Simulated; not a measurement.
# Cs4Si2As4, PBE: a self-consistent calculation at fixed positions

Program: an electronic-structure code (development build), plane waves with its own PAW datasets. The cell matches entry 1008523 of the Crystallography Open Database, at 1.030 times its volume per atom.

## Input

Lengths are in Å, energies in eV and positions fractional. Keys for the starting density, mixing and convergence are left out.

```yaml
crystal:
  lattice:
    - [0.0, 0.0, 6.48452]
    - [7.284984, -3.823544, 3.24226]
    - [7.284984, 3.823544, -3.24226]
  atoms:
    - { symbol: Cs, position: [0.3356, 0.0173, 0.6885] }
    - { symbol: Cs, position: [0.6644, 0.9827, 0.3115] }
    - { symbol: Cs, position: [0.1644, 0.6885, 0.0173] }
    - { symbol: Cs, position: [0.8356, 0.3115, 0.9827] }
    - { symbol: Si, position: [0.25, 0.5, 0.5] }
    - { symbol: Si, position: [0.75, 0.5, 0.5] }
    - { symbol: As, position: [0.3458, 0.7452, 0.4368] }
    - { symbol: As, position: [0.6542, 0.2548, 0.5632] }
    - { symbol: As, position: [0.1542, 0.4368, 0.7452] }
    - { symbol: As, position: [0.8458, 0.5632, 0.2548] }
kpoints:
  mp_grid: { grid: [4, 3, 3], shift: [0.0, 0.5, 0.5] }
magnetization:
  spin_polarized: false
scf:
  occupations: { method: fermi_dirac }
  lower_state_search: "off"
hamiltonian:
  pseudopotentials: { kind: paw }
  xc: pbe
basis:
  ecutwfc: 420
```

## Result

- Free energy: -43383.9736 eV per cell, -4338.3974 eV per atom (its zero depends on the PAW datasets)
- Energy extrapolated to zero smearing: -43383.9729 eV per cell
- Valence electrons: 104
- k-points at the start of the run: 14
- Spin: not polarised

Electrons near each atom are the smooth valence density's integral over a sphere (radii in Å: Cs 1.40, Si 1.40, As 1.40). The spheres may overlap, only waves up to 11 Å⁻¹ are summed, and the values aren't ionic charges.

| Atom | Electrons |
|---|---|
| Cs 1 | 6.70 |
| Cs 2 | 6.70 |
| Cs 3 | 6.70 |
| Cs 4 | 6.70 |
| Si 5 | 3.44 |
| Si 6 | 3.44 |
| As 7 | 14.15 |
| As 8 | 14.15 |
| As 9 | 14.15 |
| As 10 | 14.15 |

Long-wave Fourier components of the smooth valence density, as its integral over the cell times exp(-iG·r), in electrons:

| h k l | d, Å | Re | Im |
|---|---|---|---|
| 0 1 1 | 7.285 | 21.8 | 0.00 |
| 0 0 1 | 6.771 | -23.9 | 0.00 |
| 0 1 0 | 6.771 | -23.9 | 0.00 |
| 0 1 2 | 4.100 | -8.89 | 0.00 |
| 0 2 1 | 4.100 | -8.89 | 0.00 |
| 1 0 -2 | 4.092 | -20.3 | 0.00 |
| 1 1 1 | 4.092 | -20.3 | 0.00 |
| 1 2 0 | 4.092 | 20.3 | 0.00 |
| 1 -1 -1 | 4.092 | 20.3 | 0.00 |
| 0 1 -1 | 3.824 | -21.6 | 0.00 |
| 0 2 2 | 3.643 | -40.7 | 0.00 |
| 0 0 2 | 3.386 | -2.05 | 0.00 |
| 0 2 0 | 3.386 | -2.05 | 0.00 |
| 2 1 -1 | 3.242 | 54.4 | 0.00 |

This state isn't known to be the ground state.
